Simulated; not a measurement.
# NbCo3N, a composed functional: a self-consistent calculation at fixed positions

Program: an electronic-structure code (development build), plane waves with its own PAW datasets. The cell is a known structure type with other elements put in, at an estimated volume. It was generated, and needn't be a real material.

## Input

Lengths are in Å, energies in eV and positions fractional. Keys for the starting density, mixing and convergence are left out.

```yaml
crystal:
  lattice:
    - [3.70685177, 0.0, 0.0]
    - [0.0, 3.70685177, 0.0]
    - [0.0, 0.0, 3.70685177]
  atoms:
    - { symbol: Nb, position: [0.0, 0.0, 0.0], spin: 1.0 }
    - { symbol: Co, position: [0.0, 0.5, 0.5], spin: 3.0 }
    - { symbol: Co, position: [0.5, 0.0, 0.5], spin: 3.0 }
    - { symbol: Co, position: [0.5, 0.5, 0.0], spin: 3.0 }
    - { symbol: "N", position: [0.5, 0.5, 0.5], spin: 0.0 }
kpoints:
  mp_grid: { grid: [5, 5, 5], shift: [0, 0, 0] }
magnetization:
  spin_polarized: true
scf:
  occupations: { method: methfessel_paxton, width: 0.0412 }
hamiltonian:
  pseudopotentials: { kind: paw }
  xc:
    exchange: pbe
    correlation: pbe
    exx: [{ coeff: 0.15, omega: 1.024 }, { coeff: 0.036 }]
basis:
  ecutwfc: 420
```

## Result

- Free energy: -20311.6900 eV per cell, -4062.3380 eV per atom (its zero depends on the PAW datasets)
- Energy extrapolated to zero smearing: -20311.6900 eV per cell
- Valence electrons: 69
- k-points at the start of the run: 10
- Spin: collinear
- Total spin moment of the cell: about 4.8 μB

Electrons near each atom are the smooth valence density's integral over a sphere (radii in Å: Nb 1.40, Co 1.39, N 1.02). The spheres may overlap, only waves up to 11 Å⁻¹ are summed, and the values aren't ionic charges. The spin moments are the program's own, from other spheres that don't overlap.

| Atom | Electrons | Spin moment, μB |
|---|---|---|
| Nb 1 | 11.53 | 0.59 |
| Co 2 | 17.80 | 1.20 |
| Co 3 | 17.80 | 1.20 |
| Co 4 | 17.80 | 1.20 |
| N 5 | 5.34 | 0.20 |

Long-wave Fourier components of the smooth valence density, as its integral over the cell times exp(-iG·r), in electrons:

| h k l | d, Å | Re | Im |
|---|---|---|---|
| 0 0 1 | 3.707 | -9.24 | 0.00 |
| 0 1 0 | 3.707 | -9.24 | 0.00 |
| 1 0 0 | 3.707 | -9.24 | 0.00 |
| 0 1 1 | 2.621 | -3.10 | 0.00 |
| 0 1 -1 | 2.621 | -3.10 | 0.00 |
| 1 0 1 | 2.621 | -3.10 | 0.00 |
| 1 0 -1 | 2.621 | -3.10 | 0.00 |
| 1 1 0 | 2.621 | -3.10 | 0.00 |
| 1 -1 0 | 2.621 | -3.10 | 0.00 |
| 1 1 1 | 2.140 | 32.2 | 0.00 |
| 1 1 -1 | 2.140 | 32.2 | 0.00 |
| 1 -1 1 | 2.140 | 32.2 | 0.00 |
| 1 -1 -1 | 2.140 | 32.2 | 0.00 |
| 0 0 2 | 1.853 | 31.7 | 0.00 |

This state isn't known to be the ground state.
